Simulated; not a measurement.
# Cl2Ba2H2, r2SCAN: a self-consistent calculation at fixed positions

Program: an electronic-structure code (development build), plane waves with its own PAW datasets. The cell matches entry 1534955 of the Crystallography Open Database, at 0.981 times its volume per atom.

## Input

Lengths are in Å, energies in eV and positions fractional. Keys for the starting density, mixing and convergence are left out.

```yaml
crystal:
  lattice:
    - [4.36604185, 0.0, 0.0]
    - [0.0, 4.36604185, 0.0]
    - [0.0, 0.0, 7.19194604]
  atoms:
    - { symbol: Cl, position: [0.25, 0.25, 0.6526] }
    - { symbol: Cl, position: [0.75, 0.75, 0.3474] }
    - { symbol: Ba, position: [0.25, 0.25, 0.2091] }
    - { symbol: Ba, position: [0.75, 0.75, 0.7909] }
    - { symbol: H, position: [0.75, 0.25, 0.0] }
    - { symbol: H, position: [0.25, 0.75, 0.0] }
kpoints:
  mp_grid: { grid: [4, 4, 3], shift: [0.0, 0.0, 0.0] }
magnetization:
  spin_polarized: false
scf:
  occupations: { method: fermi_dirac, width: 0.1456 }
  lower_state_search: "off"
hamiltonian:
  pseudopotentials: { kind: paw }
  xc: r2scan
basis:
  ecutwfc: 500
```

## Result

- Free energy: -14138.9903 eV per cell, -2356.4984 eV per atom (its zero depends on the PAW datasets)
- Energy extrapolated to zero smearing: -14138.9903 eV per cell
- Valence electrons: 36
- k-points at the start of the run: 12
- Spin: not polarised

Electrons near each atom are the smooth valence density's integral over a sphere (radii in Å: Cl 1.28, Ba 1.40, H 0.66). The spheres may overlap, only waves up to 11 Å⁻¹ are summed, and the values aren't ionic charges.

| Atom | Electrons |
|---|---|
| Cl 1 | 6.25 |
| Cl 2 | 6.25 |
| Ba 3 | 7.34 |
| Ba 4 | 7.34 |
| H 5 | 0.66 |
| H 6 | 0.66 |

Long-wave Fourier components of the smooth valence density, as its integral over the cell times exp(-iG·r), in electrons:

| h k l | d, Å | Re | Im |
|---|---|---|---|
| 0 0 1 | 7.192 | -1.07 | 0.00 |
| 0 1 1 | 3.732 | -1.75 | 0.00 |
| 0 1 -1 | 3.732 | 1.75 | 0.00 |
| 1 0 1 | 3.732 | -1.75 | 0.00 |
| 1 0 -1 | 3.732 | 1.75 | 0.00 |
| 0 0 2 | 3.596 | -8.99 | 0.00 |
| 1 1 0 | 3.087 | -12.9 | 0.00 |
| 1 -1 0 | 3.087 | 12.9 | 0.00 |
| 1 1 1 | 2.837 | 3.84 | 0.00 |
| 1 1 -1 | 2.837 | 3.84 | 0.00 |
| 1 -1 1 | 2.837 | -3.84 | 0.00 |
| 1 -1 -1 | 2.837 | -3.84 | 0.00 |
| 0 1 2 | 2.776 | -8.78 | 0.00 |
| 0 1 -2 | 2.776 | 8.78 | 0.00 |

This state isn't known to be the ground state.
